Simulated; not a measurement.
# Se4SnCdCu2, r2SCAN with spin-orbit coupling: a self-consistent calculation at fixed positions

Program: an electronic-structure code (development build), plane waves with its own PAW datasets. The cell is strained, with displaced atoms. It was generated, and needn't be a real material.

## Input

Lengths are in Å, energies in eV and positions fractional. Keys for the starting density, mixing and convergence are left out.

```yaml
crystal:
  lattice:
    - [0.017785, 5.803058, -0.011511]
    - [5.764604, 0.017785, -0.002765]
    - [2.893897, 2.921673, -5.676826]
  atoms:
    - { symbol: Se, position: [0.374258, 0.417314, 0.710246] }
    - { symbol: Se, position: [0.564177, 0.108379, 0.299413] }
    - { symbol: Se, position: [0.844152, 0.848733, 0.762488] }
    - { symbol: Se, position: [0.129669, 0.65031, 0.241714] }
    - { symbol: Sn, position: [0.505791, 0.501511, 0.003984] }
    - { symbol: Cd, position: [0.984975, 0.975455, 0.032597] }
    - { symbol: Cu, position: [0.763477, 0.28314, 0.473974] }
    - { symbol: Cu, position: [0.247211, 0.727003, 0.481215] }
kpoints:
  mp_grid: { grid: [4, 4, 3], shift: [0.5, 0.5, 0.0] }
magnetization:
  noncollinear: true
  spin_orbit: true
scf:
  occupations: { method: fermi_dirac }
hamiltonian:
  pseudopotentials: { kind: paw_fr }
  xc: r2scan
basis:
  ecutwfc: 500
```

## Result

- Free energy: -49448.9157 eV per cell, -6181.1145 eV per atom (its zero depends on the PAW datasets)
- Energy extrapolated to zero smearing: -49448.9147 eV per cell
- Valence electrons: 136
- k-points at the start of the run: 24
- Spin: spinor wavefunctions, with every site's spin moment under 0.01 μB

Electrons near each atom are the smooth valence density's integral over a sphere (radii in Å: Se 1.40, Sn 1.40, Cd 1.40, Cu 1.40). The spheres may overlap, only waves up to 11 Å⁻¹ are summed, and the values aren't ionic charges.

| Atom | Electrons |
|---|---|
| Se 1 | 15.17 |
| Se 2 | 15.17 |
| Se 3 | 15.25 |
| Se 4 | 15.45 |
| Sn 5 | 12.45 |
| Cd 6 | 18.87 |
| Cu 7 | 18.40 |
| Cu 8 | 18.85 |

Long-wave Fourier components of the smooth valence density, as its integral over the cell times exp(-iG·r), in electrons:

| h k l | d, Å | Re | Im |
|---|---|---|---|
| 0 0 1 | 5.670 | -11.8 | -8.47 |
| 1 0 1 | 5.174 | 5.51 | 0.72 |
| 1 0 0 | 5.157 | 2.36 | -1.01 |
| 0 1 1 | 5.141 | 9.39 | 0.17 |
| 0 1 0 | 5.137 | -1.62 | 9.81 |
| 1 1 1 | 4.102 | -5.97 | -5.35 |
| 1 -1 0 | 4.077 | -6.50 | -2.55 |
| 1 1 2 | 3.329 | 54.7 | -42.5 |
| 1 1 0 | 3.318 | 47.8 | 44.9 |
| 1 -1 1 | 3.313 | 45.4 | 44.6 |
| 1 -1 -1 | 3.307 | 61.6 | -46.5 |
| 1 0 2 | 3.173 | -2.21 | -3.24 |
| 0 1 2 | 3.162 | 3.77 | 0.02 |
| 1 0 -1 | 3.161 | 14.3 | 4.79 |

This state isn't known to be the ground state.
